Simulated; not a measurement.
# Ba2N4, PBE: a self-consistent calculation at fixed positions

Program: an electronic-structure code (development build), plane waves with its own PAW datasets. The cell is strained, with displaced atoms. It was generated, and needn't be a real material.

## Input

Lengths are in Å, energies in eV and positions fractional. Keys for the starting density, mixing and convergence are left out.

```yaml
crystal:
  lattice:
    - [3.570471, 2.198228, 0.025768]
    - [3.563045, -2.18611, 0.005446]
    - [1.816073, -0.029204, -7.050695]
  atoms:
    - { symbol: Ba, position: [0.218481, 0.783122, 0.74707] }
    - { symbol: Ba, position: [0.775907, 0.194256, 0.253249] }
    - { symbol: "N", position: [0.439946, 0.179626, 0.96762] }
    - { symbol: "N", position: [0.869521, 0.574784, 0.526372] }
    - { symbol: "N", position: [0.571908, 0.840945, 0.02951] }
    - { symbol: "N", position: [0.138702, 0.43396, 0.457656] }
kpoints:
  mp_grid: { grid: [5, 5, 3], shift: [0.5, 0.0, 0.0] }
magnetization:
  spin_polarized: false
scf:
  occupations: { method: gaussian, width: 0.0234 }
  lower_state_search: "off"
hamiltonian:
  pseudopotentials: { kind: paw }
  xc: pbe
basis:
  ecutwfc: 420
```

## Result

- Free energy: -13437.1084 eV per cell, -2239.5181 eV per atom (its zero depends on the PAW datasets)
- Energy extrapolated to zero smearing: -13437.1078 eV per cell
- Valence electrons: 40
- k-points at the start of the run: 38
- Spin: not polarised

Electrons near each atom are the smooth valence density's integral over a sphere (radii in Å: Ba 1.40, N 1.02). The spheres may overlap, only waves up to 11 Å⁻¹ are summed, and the values aren't ionic charges.

| Atom | Electrons |
|---|---|
| Ba 1 | 7.45 |
| Ba 2 | 7.46 |
| N 3 | 5.21 |
| N 4 | 5.83 |
| N 5 | 5.19 |
| N 6 | 5.83 |

Long-wave Fourier components of the smooth valence density, as its integral over the cell times exp(-iG·r), in electrons:

| h k l | d, Å | Re | Im |
|---|---|---|---|
| 0 0 1 | 7.058 | -0.15 | -0.38 |
| 1 0 0 | 3.712 | -0.53 | 0.18 |
| 0 1 0 | 3.693 | -0.80 | 0.15 |
| 0 0 2 | 3.529 | 4.66 | 0.81 |
| 0 1 1 | 3.477 | 1.95 | -0.72 |
| 1 0 1 | 3.467 | -3.33 | 0.17 |
| 1 1 1 | 3.458 | 1.30 | 0.65 |
| 1 1 0 | 3.458 | -3.91 | 1.72 |
| 1 0 -1 | 3.130 | -17.1 | 0.41 |
| 0 1 -1 | 3.101 | 15.4 | -0.16 |
| 1 1 2 | 2.843 | -18.7 | -0.31 |
| 1 1 -1 | 2.842 | 0.26 | -0.14 |
| 0 1 2 | 2.749 | -0.48 | -0.60 |
| 1 0 2 | 2.732 | 0.14 | 0.47 |

This state isn't known to be the ground state.
